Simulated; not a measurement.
# Co2TaGa, HSE06: a self-consistent calculation at fixed positions

Program: an electronic-structure code (development build), plane waves with its own PAW datasets. The cell matches entry 1524886 of the Crystallography Open Database, at 0.976 times its volume per atom.

## Input

Lengths are in Å, energies in eV and positions fractional. Keys for the starting density, mixing and convergence are left out.

```yaml
crystal:
  lattice:
    - [0.0, 2.937396, 2.937396]
    - [2.937396, 0.0, 2.937396]
    - [2.937396, 2.937396, 0.0]
  atoms:
    - { symbol: Co, position: [0.25, 0.25, 0.25], spin: 3.0 }
    - { symbol: Co, position: [0.75, 0.75, 0.75], spin: -3.0 }
    - { symbol: Ta, position: [0.5, 0.5, 0.5] }
    - { symbol: Ga, position: [0.0, 0.0, 0.0] }
kpoints:
  mp_grid: { grid: [5, 5, 5], shift: [0, 0, 0] }
magnetization:
  spin_polarized: true
scf:
  occupations: { method: fermi_dirac }
hamiltonian:
  pseudopotentials: { kind: paw }
  xc: hse06
basis:
  ecutwfc: 420
```

## Result

- Free energy: -23966.1083 eV per cell, -5991.5271 eV per atom (its zero depends on the PAW datasets)
- Energy extrapolated to zero smearing: -23966.1030 eV per cell
- Valence electrons: 60
- k-points at the start of the run: 10
- Spin: collinear
- Total spin moment of the cell: about -2.0 μB

Electrons near each atom are the smooth valence density's integral over a sphere (radii in Å: Co 1.39, Ta 1.40, Ga 1.40). The spheres may overlap, only waves up to 11 Å⁻¹ are summed, and the values aren't ionic charges. The spin moments are the program's own, from other spheres that don't overlap.

| Atom | Electrons | Spin moment, μB |
|---|---|---|
| Co 1 | 17.28 | -1.34 |
| Co 2 | 17.28 | -1.34 |
| Ta 3 | 11.58 | 0.23 |
| Ga 4 | 12.67 | 0.02 |

Long-wave Fourier components of the smooth valence density, as the integral over the cell of the density times exp(-iG·r), in electrons:

| h k l | d, Å | Re | Im |
|---|---|---|---|
| 0 0 1 | 3.392 | 2.26 | 0.00 |
| 0 1 0 | 3.392 | 2.26 | 0.00 |
| 1 0 0 | 3.392 | 2.26 | 0.00 |
| 1 1 1 | 3.392 | 2.26 | 0.00 |
| 0 1 1 | 2.937 | -9.70 | 0.00 |
| 1 0 1 | 2.937 | -9.70 | 0.00 |
| 1 1 0 | 2.937 | -9.70 | 0.00 |
| 0 1 -1 | 2.077 | 30.5 | 0.00 |
| 1 0 -1 | 2.077 | 30.5 | 0.00 |
| 1 1 2 | 2.077 | 30.5 | 0.00 |
| 1 2 1 | 2.077 | 30.5 | 0.00 |
| 1 -1 0 | 2.077 | 30.5 | 0.00 |
| 2 1 1 | 2.077 | 30.5 | 0.00 |
| 0 1 2 | 1.771 | 3.71 | 0.00 |

This state isn't known to be the ground state.
